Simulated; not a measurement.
# RbF3V, a composed functional: a self-consistent calculation at fixed positions

Program: an electronic-structure code (development build), plane waves with its own PAW datasets. The cell is strained, with displaced atoms. It was generated, and needn't be a real material.

## Input

Lengths are in Å, energies in eV and positions fractional. Keys for the starting density, mixing and convergence are left out.

```yaml
crystal:
  lattice:
    - [4.105645, -0.007745, 0.012224]
    - [-0.007745, 4.14521, -0.040575]
    - [0.012224, -0.040575, 4.056627]
  atoms:
    - { symbol: Rb, position: [0.025615, 0.002355, 0.004422] }
    - { symbol: F, position: [0.495132, 0.496381, 0.007787] }
    - { symbol: F, position: [0.006142, 0.531856, 0.513686] }
    - { symbol: F, position: [0.501781, 0.014824, 0.511952] }
    - { symbol: V, position: [0.502131, 0.500287, 0.512023] }
kpoints:
  mp_grid: { grid: [5, 4, 5], shift: [0.0, 0.0, 0.0] }
magnetization:
  spin_polarized: false
scf:
  occupations: { method: methfessel_paxton, width: 0.1582 }
  lower_state_search: "off"
hamiltonian:
  pseudopotentials: { kind: paw }
  xc:
    exchange: { pbe: { weight: 1.0, kappa: 0.541, mu: 0.2406 } }
    correlation: pbe
basis:
  ecutwfc: 420
```

## Result

- Free energy: -8614.8378 eV per cell, -1722.9676 eV per atom (its zero depends on the PAW datasets)
- Energy extrapolated to zero smearing: -8614.8383 eV per cell
- Valence electrons: 43
- k-points at the start of the run: 51
- Spin: not polarised

Electrons near each atom are the smooth valence density's integral over a sphere (radii in Å: Rb 1.40, F 0.96, V 1.40). The spheres may overlap, only waves up to 11 Å⁻¹ are summed, and the values aren't ionic charges.

| Atom | Electrons |
|---|---|
| Rb 1 | 7.50 |
| F 2 | 6.73 |
| F 3 | 6.73 |
| F 4 | 6.72 |
| V 5 | 12.48 |

Long-wave Fourier components of the smooth valence density, as its integral over the cell times exp(-iG·r), in electrons:

| h k l | d, Å | Re | Im |
|---|---|---|---|
| 0 1 0 | 4.145 | -10.3 | 0.45 |
| 1 0 0 | 4.106 | -10.5 | -1.15 |
| 0 0 1 | 4.056 | -10.3 | 1.28 |
| 0 1 -1 | 2.928 | 6.82 | -0.24 |
| 1 -1 0 | 2.922 | 6.88 | -1.96 |
| 1 1 0 | 2.911 | 6.91 | 1.31 |
| 1 0 1 | 2.894 | 6.69 | -1.17 |
| 1 0 -1 | 2.877 | 6.68 | -0.35 |
| 0 1 1 | 2.871 | 6.51 | -1.27 |
| 1 -1 1 | 2.392 | 10.0 | 0.32 |
| 1 1 -1 | 2.376 | 9.86 | -1.22 |
| 1 1 1 | 2.354 | 9.51 | -2.24 |
| 1 -1 -1 | 2.351 | 9.63 | 1.37 |
| 0 2 0 | 2.072 | 20.1 | -2.28 |

This state isn't known to be the ground state.
